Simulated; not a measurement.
# Ba2Ge10, a composed functional: a self-consistent calculation at fixed positions

Program: an electronic-structure code (development build), plane waves with its own PAW datasets. The cell is disordered. It was generated, and needn't be a real material.

## Input

Lengths are in Å, energies in eV and positions fractional. Keys for the starting density, mixing and convergence are left out.

```yaml
crystal:
  lattice:
    - [6.689059, -0.456784, -0.96224]
    - [0.303591, 6.803364, -0.027869]
    - [-0.356467, 1.437185, 6.623447]
  atoms:
    - { symbol: Ba, position: [0.059844, 0.013675, 0.083596] }
    - { symbol: Ba, position: [0.148335, 0.466196, 0.380839] }
    - { symbol: Ge, position: [0.104879, 0.549942, 0.846425] }
    - { symbol: Ge, position: [0.79411, 0.362711, 0.641719] }
    - { symbol: Ge, position: [0.258839, 0.857526, 0.61388] }
    - { symbol: Ge, position: [0.497789, 0.809264, 0.021146] }
    - { symbol: Ge, position: [0.453326, 0.28916, 0.146679] }
    - { symbol: Ge, position: [0.390032, 0.16912, 0.791489] }
    - { symbol: Ge, position: [0.763108, 0.764842, 0.788684] }
    - { symbol: Ge, position: [0.57597, 0.066411, 0.51531] }
    - { symbol: Ge, position: [0.774255, 0.406443, 0.014163] }
    - { symbol: Ge, position: [0.583594, 0.692294, 0.427172] }
kpoints:
  mp_grid: { grid: [3, 3, 3], shift: [0.0, 0.5, 0.5] }
magnetization:
  spin_polarized: false
scf:
  occupations: { method: fermi_dirac }
  lower_state_search: "off"
hamiltonian:
  pseudopotentials: { kind: paw }
  xc:
    exchange: { pbe: { weight: 1.0, kappa: 0.969, mu: 0.1257 } }
    correlation: lda
basis:
  ecutwfc: 420
```

## Result

- Free energy: -54688.3972 eV per cell, -4557.3664 eV per atom (its zero depends on the PAW datasets)
- Energy extrapolated to zero smearing: -54688.2986 eV per cell
- Valence electrons: 160
- k-points at the start of the run: 14
- Spin: not polarised

Electrons near each atom are the smooth valence density's integral over a sphere (radii in Å: Ba 1.40, Ge 1.40). The spheres may overlap, only waves up to 11 Å⁻¹ are summed, and the values aren't ionic charges.

| Atom | Electrons |
|---|---|
| Ba 1 | 7.41 |
| Ba 2 | 7.46 |
| Ge 3 | 12.80 |
| Ge 4 | 12.88 |
| Ge 5 | 12.83 |
| Ge 6 | 12.80 |
| Ge 7 | 12.89 |
| Ge 8 | 12.90 |
| Ge 9 | 12.99 |
| Ge 10 | 12.96 |
| Ge 11 | 12.97 |
| Ge 12 | 12.87 |

Long-wave Fourier components of the smooth valence density, as its integral over the cell times exp(-iG·r), in electrons:

| h k l | d, Å | Re | Im |
|---|---|---|---|
| 0 1 0 | 6.664 | -6.96 | 2.65 |
| 1 0 0 | 6.628 | -29.6 | 8.28 |
| 0 0 1 | 6.502 | 5.90 | 27.1 |
| 0 1 1 | 5.219 | -17.6 | -3.52 |
| 1 0 -1 | 5.204 | 10.8 | -11.6 |
| 1 1 0 | 4.747 | -22.1 | -12.7 |
| 1 -1 0 | 4.653 | -23.0 | -15.1 |
| 1 -1 -1 | 4.433 | -2.22 | 10.6 |
| 0 1 -1 | 4.240 | -2.97 | -8.79 |
| 1 0 1 | 4.229 | 3.43 | 9.42 |
| 1 1 -1 | 3.835 | -3.98 | 15.7 |
| 1 1 1 | 3.833 | -2.68 | -13.0 |
| 1 -1 1 | 3.356 | 22.2 | -24.2 |
| 0 2 0 | 3.332 | -16.6 | 15.3 |

This state isn't known to be the ground state.
